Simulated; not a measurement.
# Er2KSe6, a composed functional: a self-consistent calculation at fixed positions

Program: an electronic-structure code (development build), plane waves with its own PAW datasets. The cell is a known structure type with other elements put in, then strained and with its atoms displaced. It was generated, and needn't be a real material.

## Input

Lengths are in Å, energies in eV and positions fractional. Keys for the starting density, mixing and convergence are left out.

```yaml
crystal:
  lattice:
    - [-0.002386, 5.518754, 0.080185]
    - [4.027063, -0.001743, 0.097748]
    - [1.75123, 2.602091, -10.742417]
  atoms:
    - { symbol: Er, position: [0.294701, 0.775371, 0.341539] }
    - { symbol: Er, position: [0.676195, 0.272892, 0.640523] }
    - { symbol: K, position: [0.058691, 0.967187, 0.013179] }
    - { symbol: Se, position: [0.215168, 0.127285, 0.566791] }
    - { symbol: Se, position: [0.780402, 0.805325, 0.451671] }
    - { symbol: Se, position: [0.646234, 0.422538, 0.224623] }
    - { symbol: Se, position: [0.158975, 0.394502, 0.20411] }
    - { symbol: Se, position: [0.292053, 0.548937, 0.783414] }
    - { symbol: Se, position: [0.883283, 0.560978, 0.786197] }
kpoints:
  mp_grid: { grid: [4, 5, 2], shift: [0.0, 0.5, 0.0] }
magnetization:
  spin_polarized: false
scf:
  occupations: { method: fermi_dirac }
  lower_state_search: "off"
hamiltonian:
  pseudopotentials: { kind: paw }
  xc: { exchange: pbe, correlation: pbe }
basis:
  ecutwfc: 420
```

## Result

- Free energy: -58531.9850 eV per cell, -6503.5539 eV per atom (its zero depends on the PAW datasets)
- Energy extrapolated to zero smearing: -58531.4111 eV per cell
- Valence electrons: 149
- k-points at the start of the run: 22
- Spin: not polarised

Electrons near each atom are the smooth valence density's integral over a sphere (radii in Å: Er 1.40, K 1.40, Se 1.40). The spheres may overlap, only waves up to 11 Å⁻¹ are summed, and the values aren't ionic charges.

| Atom | Electrons |
|---|---|
| Er 1 | 20.09 |
| Er 2 | 20.07 |
| K 3 | 7.87 |
| Se 4 | 14.88 |
| Se 5 | 14.96 |
| Se 6 | 14.92 |
| Se 7 | 15.08 |
| Se 8 | 15.11 |
| Se 9 | 15.14 |

Long-wave Fourier components of the smooth valence density, as its integral over the cell times exp(-iG·r), in electrons:

| h k l | d, Å | Re | Im |
|---|---|---|---|
| 0 0 1 | 10.818 | -31.8 | -0.38 |
| 0 0 2 | 5.409 | -33.7 | -5.10 |
| 1 0 0 | 5.383 | 4.64 | -8.54 |
| 1 0 1 | 5.309 | -2.97 | -0.90 |
| 1 0 -1 | 4.445 | 25.0 | -11.1 |
| 1 0 2 | 4.322 | 21.3 | 9.63 |
| 0 1 0 | 3.991 | -25.5 | -1.14 |
| 0 1 1 | 3.922 | -3.14 | -6.39 |
| 0 0 3 | 3.606 | -4.85 | 5.20 |
| 0 1 -1 | 3.588 | -27.2 | 3.17 |
| 1 0 -2 | 3.454 | -2.51 | 3.23 |
| 0 1 2 | 3.444 | 0.40 | 4.17 |
| 1 0 3 | 3.358 | -7.05 | -12.8 |
| 1 -1 0 | 3.254 | -4.52 | -12.8 |

This state isn't known to be the ground state.
